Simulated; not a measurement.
# Se2S4Sn2, revPBE: a self-consistent calculation at fixed positions

Program: an electronic-structure code (development build), plane waves with its own PAW datasets. The cell is a known structure type with other elements put in, at an estimated volume. It was generated, and needn't be a real material.

## Input

Lengths are in Å, energies in eV and positions fractional. Keys for the starting density, mixing and convergence are left out.

```yaml
crystal:
  lattice:
    - [1.717575, 2.974926, 0.0]
    - [-1.717575, 2.974926, 0.0]
    - [0.0, 0.0, 18.123597]
  atoms:
    - { symbol: Se, position: [0.3333, 0.3334, 0.25] }
    - { symbol: Se, position: [0.6666, 0.6667, 0.75] }
    - { symbol: S, position: [0.0, 0.0, 0.16] }
    - { symbol: S, position: [0.0, 0.0, 0.66] }
    - { symbol: S, position: [0.0, 0.0, 0.34] }
    - { symbol: S, position: [0.0, 0.0, 0.84] }
    - { symbol: Sn, position: [0.0, 0.0, 0.0] }
    - { symbol: Sn, position: [0.0, 0.0, 0.5] }
kpoints:
  mp_grid: { grid: [6, 6, 1], shift: [0.0, 0.0, 0.0] }
magnetization:
  spin_polarized: false
scf:
  occupations: { method: fermi_dirac }
  lower_state_search: "off"
hamiltonian:
  pseudopotentials: { kind: paw }
  xc: revpbe
basis:
  ecutwfc: 420
```

## Result

- Free energy: -26622.1762 eV per cell, -3327.7720 eV per atom (its zero depends on the PAW datasets)
- Energy extrapolated to zero smearing: -26622.1152 eV per cell
- Valence electrons: 84
- k-points at the start of the run: 13
- Spin: not polarised

Electrons near each atom are the smooth valence density's integral over a sphere (radii in Å: Se 1.40, S 1.32, Sn 1.40). The spheres may overlap, only waves up to 11 Å⁻¹ are summed, and the values aren't ionic charges.

| Atom | Electrons |
|---|---|
| Se 1 | 14.81 |
| Se 2 | 14.81 |
| S 3 | 5.20 |
| S 4 | 5.20 |
| S 5 | 5.20 |
| S 6 | 5.20 |
| Sn 7 | 12.01 |
| Sn 8 | 12.01 |

Long-wave Fourier components of the smooth valence density, as its integral over the cell times exp(-iG·r), in electrons:

| h k l | d, Å | Re | Im |
|---|---|---|---|
| 0 0 2 | 9.062 | -13.7 | 0.00 |
| 0 0 4 | 4.531 | 36.7 | 0.00 |
| 0 0 6 | 3.021 | 5.03 | 0.00 |
| 0 1 0 | 2.975 | 15.5 | 0.00 |
| 1 0 0 | 2.975 | 15.5 | 0.00 |
| 1 1 0 | 2.975 | 15.5 | 0.00 |
| 0 1 1 | 2.936 | -18.3 | 0.01 |
| 0 1 -1 | 2.936 | 18.3 | -0.01 |
| 1 0 1 | 2.936 | -18.3 | -0.01 |
| 1 0 -1 | 2.936 | 18.3 | 0.01 |
| 1 1 1 | 2.936 | 18.3 | 0.00 |
| 1 1 -1 | 2.936 | -18.3 | 0.00 |
| 0 1 2 | 2.826 | 21.7 | 0.00 |
| 0 1 -2 | 2.826 | 21.7 | 0.00 |

This state isn't known to be the ground state.
